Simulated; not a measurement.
# YAu3, a composed functional: a self-consistent calculation at fixed positions

Program: an electronic-structure code (development build), plane waves with its own PAW datasets. The cell is a known structure type with other elements put in, at an estimated volume, with no exact symmetry. It was generated, and needn't be a real material.

## Input

Lengths are in Å, energies in eV and positions fractional. Keys for the starting density, mixing and convergence are left out.

```yaml
crystal:
  lattice:
    - [4.39472705, 0.00115283, -0.03000621]
    - [0.00115283, 4.39643802, 0.01174268]
    - [-0.03000621, 0.01174268, 4.36385844]
  atoms:
    - { symbol: "Y", position: [0.944723, 0.990626, 0.990544] }
    - { symbol: Au, position: [0.007611, 0.508343, 0.467514] }
    - { symbol: Au, position: [0.524417, 0.025642, 0.460113] }
    - { symbol: Au, position: [0.463591, 0.491423, 0.002272] }
kpoints:
  mp_grid: { grid: [4, 4, 4], shift: [0.5, 0.0, 0.5] }
magnetization:
  spin_polarized: false
scf:
  occupations: { method: fermi_dirac }
  lower_state_search: "off"
hamiltonian:
  pseudopotentials: { kind: paw }
  xc:
    exchange: { pbe: { weight: 1.0, kappa: 1.101, mu: 0.1178 } }
    correlation: { pbe: { weight: 1.0, beta: 0.0708 } }
basis:
  ecutwfc: 420
```

## Result

- Free energy: -42730.0381 eV per cell, -10682.5095 eV per atom (its zero depends on the PAW datasets)
- Energy extrapolated to zero smearing: -42729.9935 eV per cell
- Valence electrons: 68
- k-points at the start of the run: 32
- Spin: not polarised

Electrons near each atom are the smooth valence density's integral over a sphere (radii in Å: Y 1.40, Au 1.40). The spheres may overlap, only waves up to 11 Å⁻¹ are summed, and the values aren't ionic charges.

| Atom | Electrons |
|---|---|
| Y 1 | 8.83 |
| Au 2 | 17.77 |
| Au 3 | 17.81 |
| Au 4 | 17.78 |

Long-wave Fourier components of the smooth valence density, as its integral over the cell times exp(-iG·r), in electrons:

| h k l | d, Å | Re | Im |
|---|---|---|---|
| 0 1 0 | 4.396 | -7.84 | -1.97 |
| 1 0 0 | 4.394 | -7.57 | 0.73 |
| 0 0 1 | 4.364 | -6.91 | -6.54 |
| 1 0 -1 | 3.118 | -7.15 | -3.12 |
| 1 1 0 | 3.109 | -6.91 | 10.5 |
| 1 -1 0 | 3.107 | -7.05 | 3.53 |
| 0 1 1 | 3.105 | -6.75 | 0.85 |
| 0 1 -1 | 3.089 | -5.98 | 0.94 |
| 1 0 1 | 3.075 | -6.68 | -1.20 |
| 1 -1 -1 | 2.547 | 33.0 | -1.55 |
| 1 1 -1 | 2.539 | 31.0 | -3.92 |
| 1 1 1 | 2.525 | 32.6 | 4.87 |
| 1 -1 1 | 2.515 | 32.4 | 7.47 |
| 0 2 0 | 2.198 | 27.3 | -2.16 |

This state isn't known to be the ground state.
